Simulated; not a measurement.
# LiMo, a composed functional: a self-consistent calculation at fixed positions

Program: an electronic-structure code (development build), plane waves with its own PAW datasets. The cell is a known structure type with other elements put in, at an estimated volume. It was generated, and needn't be a real material.

## Input

Lengths are in Å, energies in eV and positions fractional. Keys for the starting density, mixing and convergence are left out.

```yaml
crystal:
  lattice:
    - [0.0, 2.147628, 2.147628]
    - [2.147628, 0.0, 2.147628]
    - [2.147628, 2.147628, 0.0]
  atoms:
    - { symbol: Li, position: [0.0, 0.0, 0.0] }
    - { symbol: Mo, position: [0.5, 0.5, 0.5] }
kpoints:
  mp_grid: { grid: [4, 4, 4], shift: [0, 0, 0] }
magnetization:
  spin_polarized: false
scf:
  occupations: { method: fermi_dirac }
hamiltonian:
  pseudopotentials: { kind: paw }
  xc:
    exchange: pbe
    correlation: pbe
    exx: { coeff: 0.169, omega: 0.295 }
basis:
  ecutwfc: 420
```

## Result

The hybrid ran on the mesh above. Its free energy and density were then corrected to a 7×7×7 mesh, by adding the change that a PBE run showed between the two meshes.

- Free energy: -5157.9368 eV per cell, -2578.9684 eV per atom (its zero depends on the PAW datasets)
- Valence electrons: 17
- k-points at the start of the run: 8
- Spin: not polarised

Electrons near each atom are the smooth valence density's integral over a sphere (radii in Å: Li 1.40, Mo 1.40). The spheres may overlap, only waves up to 11 Å⁻¹ are summed, and the values aren't ionic charges.

| Atom | Electrons |
|---|---|
| Li 1 | 5.80 |
| Mo 2 | 13.04 |

Long-wave Fourier components of the smooth valence density, as its integral over the cell times exp(-iG·r), in electrons:

| h k l | d, Å | Re | Im |
|---|---|---|---|
| 0 1 0 | 2.480 | -4.41 | 0.00 |
| 1 0 0 | 2.480 | -4.41 | 0.00 |
| 1 1 1 | 2.480 | -4.41 | 0.00 |
| 0 0 1 | 2.480 | -4.41 | 0.00 |
| 0 1 1 | 2.148 | 6.44 | 0.00 |
| 1 0 1 | 2.148 | 6.44 | 0.00 |
| 1 1 0 | 2.148 | 6.44 | 0.00 |
| 0 1 -1 | 1.519 | 3.51 | 0.00 |
| 1 0 -1 | 1.519 | 3.51 | 0.00 |
| 1 1 2 | 1.519 | 3.51 | 0.00 |
| 1 2 1 | 1.519 | 3.51 | 0.00 |
| 1 -1 0 | 1.519 | 3.51 | 0.00 |
| 2 1 1 | 1.519 | 3.51 | 0.00 |
| 0 2 1 | 1.295 | -0.25 | 0.00 |

This state isn't known to be the ground state.
